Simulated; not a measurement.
# S2BiCo2, PBE with spin-orbit coupling: a self-consistent calculation at fixed positions

Program: an electronic-structure code (development build), plane waves with its own PAW datasets. The cell is a known structure type with other elements put in, at an estimated volume. It was generated, and needn't be a real material.

## Input

Lengths are in Å, energies in eV and positions fractional. Keys for the starting density, mixing and convergence are left out.

```yaml
crystal:
  lattice:
    - [0.0, 3.76128683, 0.0]
    - [3.76128683, 0.0, 0.0]
    - [1.88064342, 1.88064342, -6.51312865]
  atoms:
    - { symbol: S, position: [0.3474, 0.3474, 0.3052] }
    - { symbol: S, position: [0.6526, 0.6526, 0.6948] }
    - { symbol: Bi, position: [0.0, 0.0, 0.0] }
    - { symbol: Co, position: [0.75, 0.25, 0.5], spin: 3, spin_axis: [0.0, 1.0, 0.0] }
    - { symbol: Co, position: [0.25, 0.75, 0.5], spin: 3, spin_axis: [0.0, 1.0, 0.0] }
kpoints:
  mp_grid: { grid: [5, 5, 3], shift: [0.5, 0.5, 0.0] }
magnetization:
  noncollinear: true
  spin_orbit: true
scf:
  occupations: { method: fermi_dirac, width: 0.1423 }
hamiltonian:
  pseudopotentials: { kind: paw_fr }
  xc: pbe
basis:
  ecutwfc: 420
```

## Result

- Free energy: -24496.2284 eV per cell, -4899.2457 eV per atom (its zero depends on the PAW datasets)
- Energy extrapolated to zero smearing: -24496.0692 eV per cell
- Valence electrons: 61
- k-points at the start of the run: 38
- Spin: spinor wavefunctions
- Total spin moment of the cell: about (-0.4, 1.1, -0.1) μB

Electrons near each atom are the smooth valence density's integral over a sphere (radii in Å: S 1.32, Bi 1.40, Co 1.39). The spheres may overlap, only waves up to 11 Å⁻¹ are summed, and the values aren't ionic charges. The spin moments are the program's own, under a smooth weight round each atom that overlaps its neighbours', so an atom can show some of a neighbour's spin and they needn't add up to the total.

| Atom | Electrons | Spin moment (x, y, z), μB |
|---|---|---|
| S 1 | 5.47 | -0.01, 0.03, 0.00 |
| S 2 | 5.47 | -0.01, 0.03, 0.00 |
| Bi 3 | 12.72 | 0.00, -0.01, 0.00 |
| Co 4 | 17.05 | -0.18, 0.51, -0.02 |
| Co 5 | 17.05 | -0.18, 0.51, -0.02 |

Long-wave Fourier components of the smooth valence density, as its integral over the cell times exp(-iG·r), in electrons:

| h k l | d, Å | Re | Im |
|---|---|---|---|
| 0 0 1 | 6.513 | -22.2 | 0.00 |
| 0 1 0 | 3.614 | 5.49 | 0.00 |
| 0 1 1 | 3.614 | 5.49 | 0.00 |
| 1 0 0 | 3.614 | 5.49 | 0.00 |
| 1 0 1 | 3.614 | 5.49 | 0.00 |
| 0 0 2 | 3.257 | 30.3 | 0.00 |
| 0 1 2 | 2.843 | 11.9 | 0.00 |
| 1 0 2 | 2.843 | 11.9 | 0.00 |
| 0 1 -1 | 2.843 | 11.9 | 0.00 |
| 1 0 -1 | 2.843 | 11.9 | 0.00 |
| 1 1 1 | 2.660 | -12.6 | 0.00 |
| 1 -1 0 | 2.660 | -12.6 | 0.00 |
| 1 -1 1 | 2.462 | 27.5 | 0.00 |
| 1 -1 -1 | 2.462 | 27.5 | 0.00 |

This state isn't known to be the ground state.
